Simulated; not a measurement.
# AgMg2Pr, r2SCAN: a self-consistent calculation at fixed positions

Program: an electronic-structure code (development build), plane waves with its own PAW datasets. The cell is strained, with displaced atoms. It was generated, and needn't be a real material.

## Input

Lengths are in Å, energies in eV and positions fractional. Keys for the starting density, mixing and convergence are left out.

```yaml
crystal:
  lattice:
    - [-0.003919, 3.668788, 3.633404]
    - [3.668178, 0.049531, 3.579953]
    - [3.704777, 3.651936, 0.012933]
  atoms:
    - { symbol: Ag, position: [0.97567, 0.998347, 0.000628] }
    - { symbol: Mg, position: [0.242068, 0.242466, 0.269709] }
    - { symbol: Mg, position: [0.733868, 0.754447, 0.76163] }
    - { symbol: Pr, position: [0.482383, 0.507864, 0.510895] }
kpoints:
  mp_grid: { grid: [4, 4, 4], shift: [0.5, 0.5, 0.5] }
magnetization:
  spin_polarized: false
scf:
  occupations: { method: fermi_dirac }
  lower_state_search: standard
hamiltonian:
  pseudopotentials: { kind: paw }
  xc: r2scan
basis:
  ecutwfc: 500
```

## Result

- Free energy: -18404.1710 eV per cell, -4601.0427 eV per atom (its zero depends on the PAW datasets)
- Energy extrapolated to zero smearing: -18403.9897 eV per cell
- Valence electrons: 52
- k-points at the start of the run: 32
- Spin: not polarised

Electrons near each atom are the smooth valence density's integral over a sphere (radii in Å: Ag 1.40, Mg 1.40, Pr 1.40). The spheres may overlap, only waves up to 11 Å⁻¹ are summed, and the values aren't ionic charges.

| Atom | Electrons |
|---|---|
| Ag 1 | 17.99 |
| Mg 2 | 8.91 |
| Mg 3 | 8.91 |
| Pr 4 | 10.46 |

Long-wave Fourier components of the smooth valence density, as its integral over the cell times exp(-iG·r), in electrons:

| h k l | d, Å | Re | Im |
|---|---|---|---|
| 1 0 0 | 4.233 | 6.71 | 1.41 |
| 1 1 1 | 4.227 | 7.28 | 2.50 |
| 0 0 1 | 4.206 | 6.87 | 0.53 |
| 0 1 0 | 4.150 | 7.90 | 0.56 |
| 0 1 1 | 3.688 | 6.09 | 0.62 |
| 1 0 1 | 3.635 | 5.80 | 2.77 |
| 1 1 0 | 3.600 | 5.70 | 1.43 |
| 1 1 2 | 2.601 | 28.6 | -0.07 |
| 1 0 -1 | 2.591 | 28.3 | 4.80 |
| 2 1 1 | 2.582 | 28.0 | 4.69 |
| 1 -1 0 | 2.577 | 28.3 | 3.13 |
| 1 2 1 | 2.562 | 28.3 | 1.58 |
| 0 1 -1 | 2.534 | 28.1 | 1.64 |
| 0 1 2 | 2.225 | 6.41 | 0.61 |

This state isn't known to be the ground state.
